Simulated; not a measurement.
# Tm2Pd4Si4, PBE: a self-consistent calculation at fixed positions

Program: an electronic-structure code (development build), plane waves with its own PAW datasets. The cell is a slab in vacuum. It was generated, and needn't be a real material.

## Input

Lengths are in Å, energies in eV and positions fractional. Keys for the starting density, mixing and convergence are left out.

```yaml
crystal:
  lattice:
    - [4.121702, 0.0, 0.0]
    - [-0.09273, 4.165425, 0.0]
    - [0.0, 0.0, 22.458345]
  atoms:
    - { symbol: Tm, position: [0.208746, 0.180605, 0.079397] }
    - { symbol: Tm, position: [0.695441, 0.64731, 0.299202] }
    - { symbol: Pd, position: [0.150479, 0.698926, 0.199725] }
    - { symbol: Pd, position: [0.658349, 0.174456, 0.411964] }
    - { symbol: Pd, position: [0.700599, 0.193433, 0.18109] }
    - { symbol: Pd, position: [0.171202, 0.699645, 0.407552] }
    - { symbol: Si, position: [0.648137, 0.65957, 0.135849] }
    - { symbol: Si, position: [0.222753, 0.191417, 0.356257] }
    - { symbol: Si, position: [0.669166, 0.717264, 0.02709] }
    - { symbol: Si, position: [0.179935, 0.182736, 0.256015] }
kpoints:
  mp_grid: { grid: [5, 4, 1], shift: [0.5, 0.0, 0.0] }
magnetization:
  spin_polarized: false
scf:
  occupations: { method: fermi_dirac }
  lower_state_search: "off"
hamiltonian:
  pseudopotentials: { kind: paw }
  xc: pbe
basis:
  ecutwfc: 420
```

## Result

- Free energy: -56261.5234 eV per cell, -5626.1523 eV per atom (its zero depends on the PAW datasets)
- Energy extrapolated to zero smearing: -56261.1048 eV per cell
- Valence electrons: 134
- k-points at the start of the run: 11
- Spin: not polarised

Electrons near each atom are the smooth valence density's integral over a sphere (radii in Å: Tm 1.40, Pd 1.40, Si 1.40). The spheres may overlap, only waves up to 11 Å⁻¹ are summed, and the values aren't ionic charges.

| Atom | Electrons |
|---|---|
| Tm 1 | 20.81 |
| Tm 2 | 20.86 |
| Pd 3 | 17.54 |
| Pd 4 | 17.33 |
| Pd 5 | 17.59 |
| Pd 6 | 17.32 |
| Si 7 | 3.79 |
| Si 8 | 3.96 |
| Si 9 | 3.01 |
| Si 10 | 3.67 |

Long-wave Fourier components of the smooth valence density, as its integral over the cell times exp(-iG·r), in electrons:

| h k l | d, Å | Re | Im |
|---|---|---|---|
| 0 0 1 | 22.458 | -0.13 | -95.5 |
| 0 0 2 | 11.229 | -18.2 | 1.22 |
| 0 0 3 | 7.486 | -3.20 | -28.8 |
| 0 0 4 | 5.615 | -20.0 | 14.5 |
| 0 0 5 | 4.492 | 21.2 | -11.9 |
| 0 1 0 | 4.165 | -0.76 | -0.94 |
| 1 0 0 | 4.121 | 0.42 | 0.57 |
| 0 1 1 | 4.096 | 13.1 | -11.5 |
| 0 1 -1 | 4.096 | 1.62 | -21.7 |
| 1 0 1 | 4.053 | 12.4 | -14.2 |
| 1 0 -1 | 4.053 | -1.14 | -14.2 |
| 0 1 2 | 3.905 | -7.84 | -29.4 |
| 0 1 -2 | 3.905 | 34.3 | -9.07 |
| 1 0 2 | 3.868 | -14.9 | -26.5 |

This state isn't known to be the ground state.
